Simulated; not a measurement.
# F6BaPb, PBE: a self-consistent calculation at fixed positions

Program: an electronic-structure code (development build), plane waves with its own PAW datasets. The cell is strained, with displaced atoms. It was generated, and needn't be a real material.

## Input

Lengths are in Å, energies in eV and positions fractional. Keys for the starting density, mixing and convergence are left out.

```yaml
crystal:
  lattice:
    - [4.944523, -0.003681, -0.075387]
    - [-0.591675, 4.849414, 0.082055]
    - [-0.661695, -0.581637, 4.952971]
  atoms:
    - { symbol: F, position: [0.27532, 0.268253, 0.862829] }
    - { symbol: F, position: [0.849173, 0.258225, 0.266791] }
    - { symbol: F, position: [0.262603, 0.863646, 0.266248] }
    - { symbol: F, position: [0.730485, 0.722974, 0.140388] }
    - { symbol: F, position: [0.726912, 0.126697, 0.726195] }
    - { symbol: F, position: [0.134412, 0.729875, 0.74631] }
    - { symbol: Ba, position: [0.502731, 0.499667, 0.489087] }
    - { symbol: Pb, position: [0.994707, 0.999336, 0.004677] }
kpoints:
  mp_grid: { grid: [4, 4, 4], shift: [0.0, 0.5, 0.0] }
magnetization:
  spin_polarized: false
scf:
  occupations: { method: fermi_dirac }
  lower_state_search: "off"
hamiltonian:
  pseudopotentials: { kind: paw }
  xc: pbe
basis:
  ecutwfc: 420
```

## Result

- Free energy: -22709.2188 eV per cell, -2838.6523 eV per atom (its zero depends on the PAW datasets)
- Energy extrapolated to zero smearing: -22709.2188 eV per cell
- Valence electrons: 66
- k-points at the start of the run: 32
- Spin: not polarised

Electrons near each atom are the smooth valence density's integral over a sphere (radii in Å: F 0.96, Ba 1.40, Pb 1.40). The spheres may overlap, only waves up to 11 Å⁻¹ are summed, and the values aren't ionic charges.

| Atom | Electrons |
|---|---|
| F 1 | 6.72 |
| F 2 | 6.74 |
| F 3 | 6.77 |
| F 4 | 6.75 |
| F 5 | 6.75 |
| F 6 | 6.73 |
| Ba 7 | 7.38 |
| Pb 8 | 12.69 |

Long-wave Fourier components of the smooth valence density, as the integral over the cell of the density times exp(-iG·r), in electrons:

| h k l | d, Å | Re | Im |
|---|---|---|---|
| 0 0 1 | 4.950 | 10.0 | -0.80 |
| 1 0 0 | 4.846 | 8.92 | 0.84 |
| 0 1 0 | 4.824 | 9.88 | 0.20 |
| 1 0 -1 | 3.774 | 5.52 | -0.60 |
| 1 -1 0 | 3.678 | 5.67 | -0.56 |
| 0 1 -1 | 3.646 | 5.27 | 0.46 |
| 0 1 1 | 3.291 | 15.8 | 0.66 |
| 1 0 1 | 3.218 | 16.8 | -0.51 |
| 1 1 0 | 3.208 | 16.5 | 1.34 |
| 1 -1 -1 | 3.014 | 13.1 | 0.02 |
| 1 1 -1 | 2.933 | 13.7 | 1.87 |
| 1 -1 1 | 2.894 | 12.1 | -0.86 |
| 1 1 1 | 2.502 | -19.7 | -1.13 |
| 0 0 2 | 2.475 | -12.4 | 0.32 |

This state isn't known to be the ground state.
